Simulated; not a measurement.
# Sb2Ca4, PBE: a self-consistent calculation at fixed positions

Program: an electronic-structure code (development build), plane waves with its own PAW datasets. The cell matches entry 2106328 of the Crystallography Open Database, at 1.022 times its volume per atom.

## Input

Lengths are in Å, energies in eV and positions fractional. Keys for the starting density, mixing and convergence are left out.

```yaml
crystal:
  lattice:
    - [0.0, 4.724908, 0.0]
    - [4.724908, 0.0, 0.0]
    - [2.362454, 2.362454, -8.255996]
  atoms:
    - { symbol: Sb, position: [0.1322, 0.1322, 0.7356] }
    - { symbol: Ca, position: [0.658, 0.658, 0.684] }
    - { symbol: Ca, position: [0.3238, 0.3238, 0.3524] }
    - { symbol: Ca, position: [0.5, 0.0, 0.0] }
    - { symbol: Ca, position: [0.0, 0.5, 0.0] }
    - { symbol: Sb, position: [0.8549, 0.8549, 0.2902] }
kpoints:
  mp_grid: { grid: [4, 4, 2], shift: [0.0, 0.0, 0.5] }
magnetization:
  spin_polarized: false
scf:
  occupations: { method: fermi_dirac }
  lower_state_search: "off"
hamiltonian:
  pseudopotentials: { kind: paw }
  xc: pbe
basis:
  ecutwfc: 420
```

## Result

- Free energy: -20241.5899 eV per cell, -3373.5983 eV per atom (its zero depends on the PAW datasets)
- Energy extrapolated to zero smearing: -20241.5685 eV per cell
- Valence electrons: 70
- k-points at the start of the run: 10
- Spin: not polarised

Electrons near each atom are the smooth valence density's integral over a sphere (radii in Å: Sb 1.40, Ca 1.40). The spheres may overlap, only waves up to 11 Å⁻¹ are summed, and the values aren't ionic charges.

| Atom | Electrons |
|---|---|
| Sb 1 | 13.25 |
| Ca 2 | 8.39 |
| Ca 3 | 8.36 |
| Ca 4 | 8.49 |
| Ca 5 | 8.49 |
| Sb 6 | 13.19 |

Long-wave Fourier components of the smooth valence density, as the integral over the cell of the density times exp(-iG·r), in electrons:

| h k l | d, Å | Re | Im |
|---|---|---|---|
| 0 0 1 | 8.256 | 4.34 | 1.40 |
| 0 1 0 | 4.543 | 7.69 | 0.21 |
| 0 1 1 | 4.543 | 7.69 | -0.21 |
| 1 0 0 | 4.543 | 7.69 | 0.21 |
| 1 0 1 | 4.543 | 7.69 | -0.21 |
| 0 0 2 | 4.128 | -13.4 | 4.99 |
| 0 1 2 | 3.585 | -5.14 | -0.03 |
| 0 1 -1 | 3.585 | -5.14 | 0.03 |
| 1 0 2 | 3.585 | -5.14 | -0.03 |
| 1 0 -1 | 3.585 | -5.14 | 0.03 |
| 1 1 1 | 3.341 | 19.6 | 0.00 |
| 1 -1 0 | 3.341 | 19.6 | 0.00 |
| 1 1 0 | 3.097 | -20.2 | -0.94 |
| 1 1 2 | 3.097 | -20.2 | 0.94 |

This state isn't known to be the ground state.
